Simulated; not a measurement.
# Mn12Th, r2SCAN: a self-consistent calculation at fixed positions

Program: an electronic-structure code (development build), plane waves with its own PAW datasets. The cell is disordered. It was generated, and needn't be a real material.

## Input

Lengths are in Å, energies in eV and positions fractional. Keys for the starting density, mixing and convergence are left out.

```yaml
crystal:
  lattice:
    - [6.895146, 0.311718, -0.311107]
    - [-0.502902, 4.474317, -0.857178]
    - [-0.254675, 0.086701, 6.149921]
  atoms:
    - { symbol: Mn, position: [0.814049, 0.056478, 0.884563] }
    - { symbol: Mn, position: [0.024722, 0.895961, 0.602661] }
    - { symbol: Mn, position: [0.207717, 0.45172, 0.571131] }
    - { symbol: Mn, position: [0.088368, 0.757367, 0.958506] }
    - { symbol: Th, position: [0.332019, 0.296031, 0.97699] }
    - { symbol: Mn, position: [0.859527, 0.98549, 0.26386] }
    - { symbol: Mn, position: [0.52041, 0.851771, 0.148963] }
    - { symbol: Mn, position: [0.854532, 0.412077, 0.549769] }
    - { symbol: Mn, position: [0.644254, 0.859993, 0.527699] }
    - { symbol: Mn, position: [0.910084, 0.470156, 0.177319] }
    - { symbol: Mn, position: [0.513434, 0.327873, 0.419256] }
    - { symbol: Mn, position: [0.679473, 0.552301, 0.868029] }
    - { symbol: Mn, position: [0.231079, 0.982398, 0.322267] }
kpoints:
  mp_grid: { grid: [3, 4, 3], shift: [0.5, 0.5, 0.5] }
magnetization:
  spin_polarized: false
scf:
  occupations: { method: cold, width: 0.0275 }
  lower_state_search: "off"
hamiltonian:
  pseudopotentials: { kind: paw }
  xc: r2scan
basis:
  ecutwfc: 500
```

## Result

- Free energy: -60077.3893 eV per cell, -4621.3376 eV per atom (its zero depends on the PAW datasets)
- Energy extrapolated to zero smearing: -60077.3888 eV per cell
- Valence electrons: 192
- k-points at the start of the run: 18
- Spin: not polarised

Electrons near each atom are the smooth valence density's integral over a sphere (radii in Å: Mn 1.40, Th 1.40). The spheres may overlap, only waves up to 11 Å⁻¹ are summed, and the values aren't ionic charges.

| Atom | Electrons |
|---|---|
| Mn 1 | 14.87 |
| Mn 2 | 14.94 |
| Mn 3 | 14.61 |
| Mn 4 | 14.85 |
| Th 5 | 8.77 |
| Mn 6 | 15.07 |
| Mn 7 | 14.89 |
| Mn 8 | 14.90 |
| Mn 9 | 14.70 |
| Mn 10 | 14.78 |
| Mn 11 | 14.74 |
| Mn 12 | 14.76 |
| Mn 13 | 14.81 |

Long-wave Fourier components of the smooth valence density, as its integral over the cell times exp(-iG·r), in electrons:

| h k l | d, Å | Re | Im |
|---|---|---|---|
| 1 0 0 | 6.866 | 18.5 | 23.4 |
| 0 0 1 | 6.039 | -13.1 | -11.1 |
| 1 0 -1 | 4.769 | 6.75 | -4.32 |
| 0 1 0 | 4.506 | 8.06 | 11.7 |
| 1 0 1 | 4.331 | -4.14 | 13.6 |
| 0 1 -1 | 3.957 | 4.17 | 30.2 |
| 1 -1 0 | 3.899 | 5.20 | -6.04 |
| 1 1 0 | 3.647 | 2.14 | 6.24 |
| 2 0 0 | 3.433 | -3.34 | -1.80 |
| 1 -1 1 | 3.429 | -8.78 | 10.2 |
| 1 1 -1 | 3.428 | 17.4 | -14.3 |
| 0 1 1 | 3.343 | 0.28 | -2.99 |
| 1 -1 -1 | 3.142 | -4.14 | -11.4 |
| 2 0 -1 | 3.117 | -18.3 | 20.9 |

This state isn't known to be the ground state.
